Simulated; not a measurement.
# In2Na2, r2SCAN: a self-consistent calculation at fixed positions

Program: an electronic-structure code (development build), plane waves with its own PAW datasets. The cell matches entry 1538895 of the Crystallography Open Database, at 1.024 times its volume per atom.

## Input

Lengths are in Å, energies in eV and positions fractional. Keys for the starting density, mixing and convergence are left out.

```yaml
crystal:
  lattice:
    - [0.0, 3.69481, 3.69481]
    - [3.69481, 0.0, 3.69481]
    - [3.69481, 3.69481, 0.0]
  atoms:
    - { symbol: In, position: [0.5, 0.5, 0.5] }
    - { symbol: In, position: [0.75, 0.75, 0.75] }
    - { symbol: Na, position: [0.0, 0.0, 0.0] }
    - { symbol: Na, position: [0.25, 0.25, 0.25] }
kpoints:
  mp_grid: { grid: [4, 4, 4], shift: [0.0, 0.0, 0.0] }
magnetization:
  spin_polarized: false
scf:
  occupations: { method: fermi_dirac }
  lower_state_search: "off"
hamiltonian:
  pseudopotentials: { kind: paw }
  xc: r2scan
basis:
  ecutwfc: 500
```

## Result

- Free energy: -14201.6545 eV per cell, -3550.4136 eV per atom (its zero depends on the PAW datasets)
- Energy extrapolated to zero smearing: -14201.6266 eV per cell
- Valence electrons: 44
- k-points at the start of the run: 8
- Spin: not polarised

Electrons near each atom are the smooth valence density's integral over a sphere (radii in Å: In 1.40, Na 1.40). The spheres may overlap, only waves up to 11 Å⁻¹ are summed, and the values aren't ionic charges.

| Atom | Electrons |
|---|---|
| In 1 | 11.42 |
| In 2 | 11.42 |
| Na 3 | 8.26 |
| Na 4 | 8.26 |

Long-wave Fourier components of the smooth valence density, as its integral over the cell times exp(-iG·r), in electrons:

| h k l | d, Å | Re | Im |
|---|---|---|---|
| 0 1 0 | 4.266 | -2.28 | 2.28 |
| 1 0 0 | 4.266 | -2.28 | 2.28 |
| 0 0 1 | 4.266 | -2.28 | 2.28 |
| 1 1 1 | 4.266 | -2.28 | -2.28 |
| 1 1 2 | 2.613 | 25.6 | 0.00 |
| 1 2 1 | 2.613 | 25.6 | 0.00 |
| 1 -1 0 | 2.613 | 25.6 | 0.00 |
| 2 1 1 | 2.613 | 25.6 | 0.00 |
| 0 1 -1 | 2.613 | 25.6 | 0.00 |
| 1 0 -1 | 2.613 | 25.6 | 0.00 |
| 0 1 2 | 2.228 | 0.32 | 0.32 |
| 0 2 1 | 2.228 | 0.32 | 0.32 |
| 1 0 2 | 2.228 | 0.32 | 0.32 |
| 1 1 -1 | 2.228 | 0.32 | -0.32 |

This state isn't known to be the ground state.
